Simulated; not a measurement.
# BePd, r2SCANh: a self-consistent calculation at fixed positions

Program: an electronic-structure code (development build), plane waves with its own PAW datasets. The cell matches entry 9008808 of the Crystallography Open Database, at 0.998 times its volume per atom.

## Input

Lengths are in Å, energies in eV and positions fractional. Keys for the starting density, mixing and convergence are left out.

```yaml
crystal:
  lattice:
    - [2.810769, 0.0, 0.0]
    - [0.0, 2.810769, 0.0]
    - [0.0, 0.0, 2.810769]
  atoms:
    - { symbol: Be, position: [0.0, 0.0, 0.0] }
    - { symbol: Pd, position: [0.5, 0.5, 0.5] }
kpoints:
  mp_grid: { grid: [4, 4, 4], shift: [0, 0, 0] }
magnetization:
  spin_polarized: false
scf:
  occupations: { method: fermi_dirac, width: 0.0137 }
hamiltonian:
  pseudopotentials: { kind: paw }
  xc: r2scanh
basis:
  ecutwfc: 500
```

## Result

The hybrid ran on the mesh above. Its free energy and density were then corrected to a 6×6×6 mesh, by adding the change that an r2SCAN run showed between the two meshes.

- Free energy: -7079.7877 eV per cell, -3539.8938 eV per atom (its zero depends on the PAW datasets)
- Valence electrons: 20
- k-points at the start of the run: 10
- Spin: not polarised

Electrons near each atom are the smooth valence density's integral over a sphere (radii in Å: Be 1.31, Pd 1.40). The spheres may overlap, only waves up to 11 Å⁻¹ are summed, and the values aren't ionic charges.

| Atom | Electrons |
|---|---|
| Be 1 | 2.17 |
| Pd 2 | 17.63 |

Long-wave Fourier components of the smooth valence density, as its integral over the cell times exp(-iG·r), in electrons:

| h k l | d, Å | Re | Im |
|---|---|---|---|
| 0 0 1 | 2.811 | -10.6 | 0.00 |
| 0 1 0 | 2.811 | -10.6 | 0.00 |
| 1 0 0 | 2.811 | -10.6 | 0.00 |
| 0 1 1 | 1.988 | 7.30 | 0.00 |
| 0 1 -1 | 1.988 | 7.30 | 0.00 |
| 1 0 1 | 1.988 | 7.30 | 0.00 |
| 1 0 -1 | 1.988 | 7.30 | 0.00 |
| 1 1 0 | 1.988 | 7.30 | 0.00 |
| 1 -1 0 | 1.988 | 7.30 | 0.00 |
| 1 1 1 | 1.623 | -5.13 | 0.00 |
| 1 1 -1 | 1.623 | -5.13 | 0.00 |
| 1 -1 1 | 1.623 | -5.13 | 0.00 |
| 1 -1 -1 | 1.623 | -5.13 | 0.00 |
| 0 0 2 | 1.405 | 3.46 | 0.00 |

This state isn't known to be the ground state.
